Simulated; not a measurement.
# Pu6, r2SCAN +U: a self-consistent calculation at fixed positions

Program: an electronic-structure code (development build), plane waves with its own PAW datasets. The cell is a known structure type with other elements put in, at an estimated volume. It was generated, and needn't be a real material.

## Input

Lengths are in Å, energies in eV and positions fractional. Keys for the starting density, mixing and convergence are left out.

```yaml
crystal:
  lattice:
    - [1.97000224, 3.41213842, 0.0]
    - [-3.94000448, 6.82427684, 0.0]
    - [0.0, -2.27475862, 9.64138582]
  atoms:
    - { symbol: Pu, position: [0.0, 0.0, 0.0] }
    - { symbol: Pu, position: [0.0, 0.5, 0.0] }
    - { symbol: Pu, position: [0.222, 0.111, 0.666] }
    - { symbol: Pu, position: [0.222, 0.611, 0.666] }
    - { symbol: Pu, position: [0.778, 0.389, 0.334] }
    - { symbol: Pu, position: [0.778, 0.889, 0.334] }
kpoints:
  mp_grid: { grid: [5, 3, 2], shift: [0.5, 0.0, 0.5] }
magnetization:
  spin_polarized: true
scf:
  occupations: { method: fermi_dirac }
hamiltonian:
  pseudopotentials: { kind: paw }
  xc: r2scan
  hubbard:
    projectors: all-electron-ortho-atomic
    sites: [{ species: Pu, l: f, u: 7.9, j: 0.51 }]
basis:
  ecutwfc: 500
```

## Result

- Free energy: -90465.9338 eV per cell, -15077.6556 eV per atom (its zero depends on the PAW datasets)
- Energy extrapolated to zero smearing: -90465.8334 eV per cell
- Valence electrons: 96
- k-points at the start of the run: 15
- Spin: collinear
- Total spin moment of the cell: about 36.2 μB

Electrons near each atom are the smooth valence density's integral over a sphere (radii in Å: Pu 1.40). The spheres may overlap, only waves up to 11 Å⁻¹ are summed, and the values aren't ionic charges. The spin moments are the program's own, from other spheres that don't overlap.

| Atom | Electrons | Spin moment, μB |
|---|---|---|
| Pu 1 | 13.05 | 5.67 |
| Pu 2 | 13.05 | 5.67 |
| Pu 3 | 13.05 | 5.57 |
| Pu 4 | 13.05 | 5.57 |
| Pu 5 | 13.05 | 5.57 |
| Pu 6 | 13.05 | 5.57 |

Long-wave Fourier components of the smooth valence density, as the integral over the cell of the density times exp(-iG·r), in electrons:

| h k l | d, Å | Re | Im |
|---|---|---|---|
| 0 0 1 | 9.641 | -0.20 | 0.00 |
| 0 0 2 | 4.821 | 0.35 | 0.00 |
| 0 2 0 | 3.389 | 22.7 | 0.00 |
| 1 2 -1 | 3.389 | 22.7 | 0.00 |
| 1 0 0 | 3.389 | 22.7 | 0.00 |
| 0 2 -1 | 3.321 | -14.5 | 0.00 |
| 1 2 0 | 3.321 | -14.5 | 0.00 |
| 1 0 -1 | 3.321 | -14.5 | 0.00 |
| 0 0 3 | 3.214 | 47.7 | 0.00 |
| 0 2 1 | 3.086 | 38.4 | 0.00 |
| 1 0 1 | 3.086 | 38.4 | 0.00 |
| 1 2 -2 | 3.086 | 38.4 | 0.00 |
| 0 2 -2 | 2.939 | 36.5 | 0.00 |
| 1 0 -2 | 2.939 | 36.5 | 0.00 |

This state isn't known to be the ground state. An open f shell has many self-consistent states, and a run often ends in a higher one.
